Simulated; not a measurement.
# Sc2Si2Au2, r2SCAN: a self-consistent calculation at fixed positions

Program: an electronic-structure code (development build), plane waves with its own PAW datasets. The cell is a known structure type with other elements put in, at an estimated volume. It was generated, and needn't be a real material.

## Input

Lengths are in Å, energies in eV and positions fractional. Keys for the starting density, mixing and convergence are left out.

```yaml
crystal:
  lattice:
    - [2.14948, 3.723008, 0.0]
    - [-2.14948, 3.723008, 0.0]
    - [0.0, 0.0, 6.831118]
  atoms:
    - { symbol: Sc, position: [0.0, 0.0, 0.0012] }
    - { symbol: Sc, position: [0.0, 0.0, 0.5012] }
    - { symbol: Si, position: [0.3333, 0.3334, 0.298] }
    - { symbol: Si, position: [0.6666, 0.6667, 0.798] }
    - { symbol: Au, position: [0.3333, 0.3334, 0.7] }
    - { symbol: Au, position: [0.6666, 0.6667, 0.2] }
kpoints:
  mp_grid: { grid: [5, 5, 3], shift: [0.0, 0.0, 0.5] }
magnetization:
  spin_polarized: false
scf:
  occupations: { method: fermi_dirac }
  lower_state_search: "off"
hamiltonian:
  pseudopotentials: { kind: paw }
  xc: r2scan
basis:
  ecutwfc: 500
```

## Result

- Free energy: -31891.1772 eV per cell, -5315.1962 eV per atom (its zero depends on the PAW datasets)
- Energy extrapolated to zero smearing: -31891.1569 eV per cell
- Valence electrons: 68
- k-points at the start of the run: 24
- Spin: not polarised

Electrons near each atom are the smooth valence density's integral over a sphere (radii in Å: Sc 1.40, Si 1.40, Au 1.40). The spheres may overlap, only waves up to 11 Å⁻¹ are summed, and the values aren't ionic charges.

| Atom | Electrons |
|---|---|
| Sc 1 | 9.50 |
| Sc 2 | 9.50 |
| Si 3 | 3.44 |
| Si 4 | 3.44 |
| Au 5 | 18.11 |
| Au 6 | 18.11 |

Long-wave Fourier components of the smooth valence density, as the integral over the cell of the density times exp(-iG·r), in electrons:

| h k l | d, Å | Re | Im |
|---|---|---|---|
| 0 1 0 | 3.723 | -0.75 | 0.00 |
| 1 0 0 | 3.723 | -0.75 | 0.00 |
| 1 1 0 | 3.723 | -0.74 | 0.00 |
| 0 0 2 | 3.416 | -9.52 | -13.8 |
| 0 1 1 | 3.269 | 18.5 | 7.46 |
| 0 1 -1 | 3.269 | -18.5 | 7.47 |
| 1 0 1 | 3.269 | 18.5 | 7.47 |
| 1 0 -1 | 3.269 | -18.5 | 7.46 |
| 1 1 1 | 3.269 | -18.5 | -7.47 |
| 1 1 -1 | 3.269 | 18.5 | -7.47 |
| 0 1 2 | 2.517 | 18.9 | 5.22 |
| 0 1 -2 | 2.517 | 18.9 | -5.22 |
| 1 0 2 | 2.517 | 18.9 | 5.22 |
| 1 0 -2 | 2.517 | 18.9 | -5.22 |

This state isn't known to be the ground state.
